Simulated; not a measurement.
# Cu6P2, HSE06: a self-consistent calculation at fixed positions

Program: an electronic-structure code (development build), plane waves with its own PAW datasets. The cell is strained, with displaced atoms. It was generated, and needn't be a real material.

## Input

Lengths are in Å, energies in eV and positions fractional. Keys for the starting density, mixing and convergence are left out.

```yaml
crystal:
  lattice:
    - [4.020009, 0.066415, 0.018824]
    - [-1.952488, 3.391804, -0.069234]
    - [0.033058, -0.121306, 7.167702]
  atoms:
    - { symbol: Cu, position: [0.063044, 0.077625, 0.185447] }
    - { symbol: Cu, position: [0.020523, 0.963986, 0.805211] }
    - { symbol: P, position: [0.306853, 0.627479, 0.279861] }
    - { symbol: P, position: [0.689589, 0.311009, 0.719345] }
    - { symbol: Cu, position: [0.281877, 0.609895, 0.605324] }
    - { symbol: Cu, position: [0.657825, 0.27774, 0.443266] }
    - { symbol: Cu, position: [0.292718, 0.662305, 0.940425] }
    - { symbol: Cu, position: [0.651484, 0.307013, 0.049125] }
kpoints:
  mp_grid: { grid: [3, 3, 2], shift: [0, 0, 0] }
magnetization:
  spin_polarized: false
scf:
  occupations: { method: fermi_dirac }
hamiltonian:
  pseudopotentials: { kind: paw }
  xc: hse06
basis:
  ecutwfc: 420
```

## Result

The hybrid ran on the mesh above. Its free energy and density were then corrected to a 5×5×3 mesh, by adding the change that a PBE run showed between the two meshes.

- Free energy: -41256.1200 eV per cell, -5157.0150 eV per atom (its zero depends on the PAW datasets)
- Valence electrons: 124
- k-points at the start of the run: 10
- Spin: not polarised

Electrons near each atom are the smooth valence density's integral over a sphere (radii in Å: Cu 1.40, P 1.39). The spheres may overlap, only waves up to 11 Å⁻¹ are summed, and the values aren't ionic charges.

| Atom | Electrons |
|---|---|
| Cu 1 | 19.06 |
| Cu 2 | 18.98 |
| P 3 | 5.04 |
| P 4 | 5.33 |
| Cu 5 | 18.98 |
| Cu 6 | 18.99 |
| Cu 7 | 18.98 |
| Cu 8 | 18.82 |

Long-wave Fourier components of the smooth valence density, as its integral over the cell times exp(-iG·r), in electrons:

| h k l | d, Å | Re | Im |
|---|---|---|---|
| 0 0 1 | 7.164 | 14.5 | 6.28 |
| 0 0 2 | 3.582 | 12.6 | -4.73 |
| 1 0 0 | 3.517 | 3.34 | -12.6 |
| 0 1 0 | 3.422 | -1.83 | -10.9 |
| 1 -1 0 | 3.416 | -10.5 | -1.94 |
| 1 0 -1 | 3.168 | -6.37 | -8.41 |
| 1 0 1 | 3.146 | 23.9 | -1.50 |
| 0 1 -1 | 3.130 | 36.0 | 8.46 |
| 1 -1 1 | 3.115 | -0.86 | -6.52 |
| 1 -1 -1 | 3.053 | 19.3 | -0.97 |
| 0 1 1 | 3.047 | -16.5 | -1.99 |
| 1 0 -2 | 2.521 | -26.3 | 10.2 |
| 0 1 -2 | 2.518 | -24.9 | -13.6 |
| 1 -1 2 | 2.505 | -31.7 | -7.06 |

This state isn't known to be the ground state.
